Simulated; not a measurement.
# Ho4Ge8Yb4, PBE: a self-consistent calculation at fixed positions

Program: an electronic-structure code (development build), plane waves with its own PAW datasets. The cell is a known structure type with other elements put in, at an estimated volume. It was generated, and needn't be a real material.

## Input

Lengths are in Å, energies in eV and positions fractional. Keys for the starting density, mixing and convergence are left out.

```yaml
crystal:
  lattice:
    - [0.0, 0.0, 9.087932]
    - [4.372768, 0.0, 0.0]
    - [2.186384, 8.234521, -4.543966]
  atoms:
    - { symbol: Ho, position: [0.2543, 0.0, 0.0] }
    - { symbol: Ho, position: [0.7457, 0.0, 0.0] }
    - { symbol: Ge, position: [0.0866, 0.4134, 0.1732] }
    - { symbol: Ge, position: [0.9134, 0.5866, 0.8268] }
    - { symbol: Ge, position: [0.5768, 0.4232, 0.1536] }
    - { symbol: Ge, position: [0.4232, 0.5768, 0.8464] }
    - { symbol: Ho, position: [0.7176, 0.7824, 0.4352] }
    - { symbol: Ho, position: [0.2824, 0.2176, 0.5648] }
    - { symbol: Ge, position: [0.6371, 0.2059, 0.5882] }
    - { symbol: Ge, position: [0.0489, 0.7941, 0.4118] }
    - { symbol: Ge, position: [0.3629, 0.7941, 0.4118] }
    - { symbol: Ge, position: [0.9511, 0.2059, 0.5882] }
    - { symbol: Yb, position: [0.3761, 0.3554, 0.2892] }
    - { symbol: Yb, position: [0.0869, 0.6446, 0.7108] }
    - { symbol: Yb, position: [0.6239, 0.6446, 0.7108] }
    - { symbol: Yb, position: [0.9131, 0.3554, 0.2892] }
kpoints:
  mp_grid: { grid: [3, 4, 3], shift: [0.0, 0.0, 0.0] }
magnetization:
  spin_polarized: false
scf:
  occupations: { method: fermi_dirac }
  lower_state_search: "off"
hamiltonian:
  pseudopotentials: { kind: paw }
  xc: pbe
basis:
  ecutwfc: 420
```

## Result

- Free energy: -134804.9454 eV per cell, -8425.3091 eV per atom (its zero depends on the PAW datasets)
- Energy extrapolated to zero smearing: -134803.5020 eV per cell
- Valence electrons: 292
- k-points at the start of the run: 14
- Spin: not polarised

Electrons near each atom are the smooth valence density's integral over a sphere (radii in Å: Ho 1.40, Ge 1.40, Yb 1.40). The spheres may overlap, only waves up to 11 Å⁻¹ are summed, and the values aren't ionic charges.

| Atom | Electrons |
|---|---|
| Ho 1 | 18.91 |
| Ho 2 | 18.91 |
| Ge 3 | 13.29 |
| Ge 4 | 13.29 |
| Ge 5 | 13.04 |
| Ge 6 | 13.04 |
| Ho 7 | 19.13 |
| Ho 8 | 19.13 |
| Ge 9 | 13.30 |
| Ge 10 | 13.30 |
| Ge 11 | 13.30 |
| Ge 12 | 13.30 |
| Yb 13 | 22.76 |
| Yb 14 | 22.76 |
| Yb 15 | 22.76 |
| Yb 16 | 22.76 |

Long-wave Fourier components of the smooth valence density, as its integral over the cell times exp(-iG·r), in electrons:

| h k l | d, Å | Re | Im |
|---|---|---|---|
| 0 0 1 | 8.235 | -36.6 | 0.00 |
| 1 0 0 | 7.957 | 4.65 | 0.00 |
| 1 0 -1 | 7.957 | 4.65 | 0.00 |
| 1 0 1 | 4.699 | -13.6 | 0.00 |
| 1 0 -2 | 4.699 | -13.6 | 0.00 |
| 2 0 -1 | 4.544 | -48.9 | 0.00 |
| 0 1 0 | 4.226 | -35.7 | 0.00 |
| 0 1 1 | 4.226 | -35.7 | 0.00 |
| 0 0 2 | 4.117 | -13.9 | 0.00 |
| 2 0 0 | 3.978 | -5.17 | 0.00 |
| 2 0 -2 | 3.978 | -5.17 | 0.00 |
| 1 1 0 | 3.940 | -17.0 | 0.00 |
| 1 -1 -1 | 3.940 | -17.0 | 0.00 |
| 1 1 1 | 3.554 | 11.3 | 0.00 |

This state isn't known to be the ground state.
